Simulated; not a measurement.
# PdMn3N, PBE: a self-consistent calculation at fixed positions

Program: an electronic-structure code (development build), plane waves with its own PAW datasets. The cell is strained, with displaced atoms. It was generated, and needn't be a real material.

## Input

Lengths are in Å, energies in eV and positions fractional. Keys for the starting density, mixing and convergence are left out.

```yaml
crystal:
  lattice:
    - [3.9234, 0.004048, 0.006993]
    - [0.004048, 4.090741, 0.001066]
    - [0.006993, 0.001066, 3.993401]
  atoms:
    - { symbol: Pd, position: [0.021106, 0.004082, 0.987566] }
    - { symbol: Mn, position: [0.005043, 0.494882, 0.487008] }
    - { symbol: Mn, position: [0.503613, 0.995111, 0.483465] }
    - { symbol: Mn, position: [0.504712, 0.512834, 0.997337] }
    - { symbol: "N", position: [0.489282, 0.476718, 0.509779] }
kpoints:
  mp_grid: { grid: [5, 5, 5], shift: [0.0, 0.5, 0.0] }
magnetization:
  spin_polarized: false
scf:
  occupations: { method: gaussian, width: 0.1447 }
  lower_state_search: "off"
hamiltonian:
  pseudopotentials: { kind: paw }
  xc: pbe
basis:
  ecutwfc: 420
```

## Result

- Free energy: -19052.5827 eV per cell, -3810.5165 eV per atom (its zero depends on the PAW datasets)
- Energy extrapolated to zero smearing: -19052.5373 eV per cell
- Valence electrons: 68
- k-points at the start of the run: 63
- Spin: not polarised

Electrons near each atom are the smooth valence density's integral over a sphere (radii in Å: Pd 1.40, Mn 1.40, N 1.02). The spheres may overlap, only waves up to 11 Å⁻¹ are summed, and the values aren't ionic charges.

| Atom | Electrons |
|---|---|
| Pd 1 | 17.24 |
| Mn 2 | 14.78 |
| Mn 3 | 14.60 |
| Mn 4 | 14.69 |
| N 5 | 5.03 |

Long-wave Fourier components of the smooth valence density, as its integral over the cell times exp(-iG·r), in electrons:

| h k l | d, Å | Re | Im |
|---|---|---|---|
| 0 1 0 | 4.091 | -1.89 | 0.02 |
| 0 0 1 | 3.993 | -1.89 | -0.70 |
| 1 0 0 | 3.923 | -2.06 | -1.85 |
| 0 1 1 | 2.858 | 4.28 | 1.30 |
| 0 1 -1 | 2.857 | 4.19 | 0.74 |
| 1 1 0 | 2.834 | 3.94 | -2.25 |
| 1 -1 0 | 2.829 | 4.15 | 0.25 |
| 1 0 1 | 2.804 | 4.11 | -0.14 |
| 1 0 -1 | 2.794 | 3.85 | -1.54 |
| 1 1 1 | 2.315 | 31.9 | -0.26 |
| 1 -1 1 | 2.311 | 32.0 | 1.27 |
| 1 1 -1 | 2.308 | 31.7 | -5.41 |
| 1 -1 -1 | 2.306 | 31.6 | -3.88 |
| 0 2 0 | 2.045 | 32.4 | -0.03 |

This state isn't known to be the ground state.
